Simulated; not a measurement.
# NSH, a composed functional: a self-consistent calculation at fixed positions

Program: an electronic-structure code (development build), plane waves with its own PAW datasets. The system is an isolated atom, molecule or cluster in a periodic box.

## Input

Lengths are in Å, energies in eV and positions fractional. Keys for the starting density, mixing and convergence are left out.

```yaml
crystal:
  lattice:
    - [8.45518, 0.0, 0.0]
    - [0.0, 10.218533, 0.0]
    - [0.0, 0.0, 8.97115]
  atoms:
    - { symbol: "N", position: [0.480390488, 0.52701279, 0.442009632], spin: 1.0 }
    - { symbol: S, position: [0.521523357, 0.390848786, 0.557990368], spin: 1.0 }
    - { symbol: H, position: [0.478476643, 0.609151214, 0.502840729] }
kpoints:
  mp_grid: { grid: [1, 1, 1], shift: [0, 0, 0] }
magnetization:
  spin_polarized: true
scf:
  occupations: { method: fermi_dirac }
hamiltonian:
  pseudopotentials: { kind: paw }
  xc:
    exchange: pbe
    correlation: pbe
    exx: { coeff: 0.222, omega: 0.131 }
basis:
  ecutwfc: 420
```

## Result

- Free energy: -1299.3869 eV per cell, -433.1290 eV per atom (its zero depends on the PAW datasets)
- Energy extrapolated to zero smearing: -1299.3869 eV per cell
- Valence electrons: 12
- k-points at the start of the run: 1
- Spin: collinear
- Total spin moment of the cell: about 2.0 μB

Electrons near each atom are the smooth valence density's integral over a sphere (radii in Å: N 1.02, S 1.32, H 0.66). The spheres may overlap, only waves up to 11 Å⁻¹ are summed, and the values aren't ionic charges. The spin moments are the program's own, from other spheres that don't overlap.

| Atom | Electrons | Spin moment, μB |
|---|---|---|
| N 1 | 4.88 | 0.23 |
| S 2 | 5.18 | 0.37 |
| H 3 | 0.98 | 0.02 |

Long-wave Fourier components of the smooth valence density, as its integral over the cell times exp(-iG·r), in electrons:

| h k l | d, Å | Re | Im |
|---|---|---|---|
| 0 1 0 | 10.219 | -9.86 | -2.16 |
| 0 0 1 | 8.971 | -10.4 | 0.11 |
| 1 0 0 | 8.455 | -10.9 | -0.01 |
| 0 1 1 | 6.742 | 10.0 | 2.08 |
| 0 1 -1 | 6.742 | 7.17 | 1.43 |
| 1 1 0 | 6.514 | 9.53 | 1.96 |
| 1 -1 0 | 6.514 | 8.41 | -1.68 |
| 1 0 1 | 6.153 | 9.04 | 0.02 |
| 1 0 -1 | 6.153 | 9.89 | 0.03 |
| 1 1 1 | 5.271 | -9.23 | -1.91 |
| 1 1 -1 | 5.271 | -7.42 | -1.33 |
| 1 -1 1 | 5.271 | -5.71 | 0.88 |
| 1 -1 -1 | 5.271 | -8.96 | 1.79 |
| 0 2 0 | 5.109 | 5.30 | 2.14 |

This state isn't known to be the ground state.
